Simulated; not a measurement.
# I6La2, PBE: a self-consistent calculation at fixed positions

Program: an electronic-structure code (development build), plane waves with its own PAW datasets. The cell is a known structure type with other elements put in, then strained and with its atoms displaced. It was generated, and needn't be a real material.

## Input

Lengths are in Å, energies in eV and positions fractional. Keys for the starting density, mixing and convergence are left out.

```yaml
crystal:
  lattice:
    - [4.357125, 6.603933, -0.068025]
    - [4.133007, -6.458619, -0.251235]
    - [0.21923, -0.081571, -5.847541]
  atoms:
    - { symbol: I, position: [0.826337, 0.175474, 0.724498] }
    - { symbol: I, position: [0.147596, 0.799594, 0.256821] }
    - { symbol: La, position: [0.360074, 0.639392, 0.755682] }
    - { symbol: La, position: [0.642178, 0.386452, 0.265915] }
    - { symbol: I, position: [0.308658, 0.106734, 0.757636] }
    - { symbol: I, position: [0.687083, 0.883707, 0.279206] }
    - { symbol: I, position: [0.092789, 0.28755, 0.237197] }
    - { symbol: I, position: [0.860854, 0.695938, 0.762039] }
kpoints:
  mp_grid: { grid: [3, 3, 3], shift: [0.0, 0.5, 0.5] }
magnetization:
  spin_polarized: false
scf:
  occupations: { method: gaussian, width: 0.0188 }
  lower_state_search: "off"
hamiltonian:
  pseudopotentials: { kind: paw }
  xc: pbe
basis:
  ecutwfc: 420
```

## Result

- Free energy: -57583.8862 eV per cell, -7197.9858 eV per atom (its zero depends on the PAW datasets)
- Energy extrapolated to zero smearing: -57583.8862 eV per cell
- Valence electrons: 124
- k-points at the start of the run: 14
- Spin: not polarised

Electrons near each atom are the smooth valence density's integral over a sphere (radii in Å: I 1.40, La 1.40). The spheres may overlap, only waves up to 11 Å⁻¹ are summed, and the values aren't ionic charges.

| Atom | Electrons |
|---|---|
| I 1 | 15.07 |
| I 2 | 15.06 |
| La 3 | 7.96 |
| La 4 | 7.96 |
| I 5 | 15.04 |
| I 6 | 15.05 |
| I 7 | 15.04 |
| I 8 | 15.05 |

Long-wave Fourier components of the smooth valence density, as the integral over the cell of the density times exp(-iG·r), in electrons:

| h k l | d, Å | Re | Im |
|---|---|---|---|
| 1 0 0 | 7.223 | 16.6 | 4.60 |
| 0 1 0 | 6.990 | 14.3 | 2.12 |
| 1 -1 0 | 6.526 | 2.84 | 0.85 |
| 0 0 1 | 5.833 | -3.14 | 0.10 |
| 0 1 1 | 4.662 | 4.23 | 1.88 |
| 1 0 1 | 4.649 | -4.24 | -9.22 |
| 1 0 -1 | 4.435 | 6.77 | -0.37 |
| 1 -1 -1 | 4.415 | -12.8 | -4.02 |
| 0 1 -1 | 4.315 | -9.70 | -2.10 |
| 1 -1 1 | 4.286 | 16.3 | -2.09 |
| 1 1 0 | 4.234 | -7.19 | -2.45 |
| 2 -1 0 | 3.928 | -17.5 | 3.98 |
| 1 -2 0 | 3.815 | -18.2 | 1.12 |
| 2 0 0 | 3.612 | -26.5 | -1.40 |

This state isn't known to be the ground state.
